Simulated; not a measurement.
# SbN2, HSE06: a self-consistent calculation at fixed positions

Program: an electronic-structure code (development build), plane waves with its own PAW datasets. The cell is a known structure type with other elements put in, then strained and with its atoms displaced. It was generated, and needn't be a real material.

## Input

Lengths are in Å, energies in eV and positions fractional. Keys for the starting density, mixing and convergence are left out.

```yaml
crystal:
  lattice:
    - [0.053599, 2.689526, 2.769948]
    - [2.787106, 0.057737, 2.765811]
    - [2.867099, 2.765382, -0.022256]
  atoms:
    - { symbol: Sb, position: [0.998467, 0.995289, 0.967509] }
    - { symbol: "N", position: [0.248611, 0.257499, 0.241422] }
    - { symbol: "N", position: [0.759157, 0.761501, 0.731633] }
kpoints:
  mp_grid: { grid: [4, 4, 3], shift: [0, 0, 0] }
magnetization:
  spin_polarized: false
scf:
  occupations: { method: gaussian, width: 0.1989 }
hamiltonian:
  pseudopotentials: { kind: paw }
  xc: hse06
basis:
  ecutwfc: 420
```

## Result

The hybrid ran on the mesh above. Its free energy and density were then corrected to a 6×6×6 mesh, by adding the change that a PBE run showed between the two meshes.

- Free energy: -7250.5700 eV per cell, -2416.8567 eV per atom (its zero depends on the PAW datasets)
- Valence electrons: 25
- k-points at the start of the run: 26
- Spin: not polarised

Electrons near each atom are the smooth valence density's integral over a sphere (radii in Å: Sb 1.40, N 1.02). The spheres may overlap, only waves up to 11 Å⁻¹ are summed, and the values aren't ionic charges.

| Atom | Electrons |
|---|---|
| Sb 1 | 12.84 |
| N 2 | 4.59 |
| N 3 | 4.58 |

Long-wave Fourier components of the smooth valence density, as its integral over the cell times exp(-iG·r), in electrons:

| h k l | d, Å | Re | Im |
|---|---|---|---|
| 0 0 1 | 3.253 | 8.89 | 1.85 |
| 1 1 1 | 3.219 | 8.85 | 2.21 |
| 1 0 0 | 3.135 | 9.27 | 0.08 |
| 0 1 0 | 3.130 | 9.12 | 0.27 |
| 0 1 1 | 2.798 | 1.70 | 1.76 |
| 1 1 0 | 2.779 | 1.92 | 0.85 |
| 1 0 1 | 2.696 | 1.62 | 1.33 |
| 1 1 2 | 1.990 | 9.23 | 2.90 |
| 1 0 -1 | 1.981 | 9.52 | -1.55 |
| 1 2 1 | 1.963 | 9.31 | 1.35 |
| 0 1 -1 | 1.941 | 9.35 | -1.54 |
| 2 1 1 | 1.929 | 9.22 | 1.34 |
| 1 -1 0 | 1.896 | 9.12 | 0.01 |
| 0 1 2 | 1.709 | 4.48 | 2.08 |

This state isn't known to be the ground state.
